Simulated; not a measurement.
# Sc2Sr4, a composed functional: a self-consistent calculation at fixed positions

Program: an electronic-structure code (development build), plane waves with its own PAW datasets. The cell is a known structure type with other elements put in, at an estimated volume. It was generated, and needn't be a real material.

## Input

Lengths are in Å, energies in eV and positions fractional. Keys for the starting density, mixing and convergence are left out.

```yaml
crystal:
  lattice:
    - [0.0, 4.390404, 4.390404]
    - [4.390404, 0.0, 4.390404]
    - [4.390404, 4.390404, 0.0]
  atoms:
    - { symbol: Sc, position: [0.0, 0.0, 0.0] }
    - { symbol: Sc, position: [0.25, 0.25, 0.25] }
    - { symbol: Sr, position: [0.625, 0.625, 0.625] }
    - { symbol: Sr, position: [0.125, 0.625, 0.625] }
    - { symbol: Sr, position: [0.625, 0.625, 0.125] }
    - { symbol: Sr, position: [0.625, 0.125, 0.625] }
kpoints:
  mp_grid: { grid: [2, 2, 2], shift: [0, 0, 0] }
magnetization:
  spin_polarized: false
scf:
  occupations: { method: fermi_dirac }
hamiltonian:
  pseudopotentials: { kind: paw }
  xc:
    exchange: pbe
    correlation: pbe
    exx: [{ coeff: 0.268, omega: 1.083 }, { coeff: 0.126 }]
basis:
  ecutwfc: 420
```

## Result

The hybrid ran on the mesh above. Its free energy and density were then corrected to a 4×4×4 mesh, by adding the change that a PBE run showed between the two meshes.

- Free energy: -18451.2218 eV per cell, -3075.2036 eV per atom (its zero depends on the PAW datasets)
- Valence electrons: 62
- k-points at the start of the run: 3
- Spin: not polarised

Electrons near each atom are the smooth valence density's integral over a sphere (radii in Å: Sc 1.40, Sr 1.40). The spheres may overlap, only waves up to 11 Å⁻¹ are summed, and the values aren't ionic charges.

| Atom | Electrons |
|---|---|
| Sc 1 | 9.23 |
| Sc 2 | 9.23 |
| Sr 3 | 8.31 |
| Sr 4 | 8.31 |
| Sr 5 | 8.31 |
| Sr 6 | 8.31 |

Long-wave Fourier components of the smooth valence density, as its integral over the cell times exp(-iG·r), in electrons:

| h k l | d, Å | Re | Im |
|---|---|---|---|
| 0 0 1 | 5.070 | -1.54 | 1.54 |
| 0 1 0 | 5.070 | -1.54 | 1.54 |
| 1 0 0 | 5.070 | -1.54 | 1.54 |
| 1 1 1 | 5.070 | -1.54 | -1.54 |
| 0 1 -1 | 3.104 | 12.7 | 0.00 |
| 1 0 -1 | 3.104 | 12.7 | 0.00 |
| 1 1 2 | 3.104 | 12.7 | 0.00 |
| 1 2 1 | 3.104 | 12.7 | 0.00 |
| 1 -1 0 | 3.104 | 12.7 | 0.00 |
| 2 1 1 | 3.104 | 12.7 | 0.00 |
| 0 1 2 | 2.647 | 10.9 | 10.9 |
| 0 2 1 | 2.647 | 10.9 | 10.9 |
| 1 0 2 | 2.647 | 10.9 | 10.9 |
| 1 1 -1 | 2.647 | 10.9 | -10.9 |

This state isn't known to be the ground state.
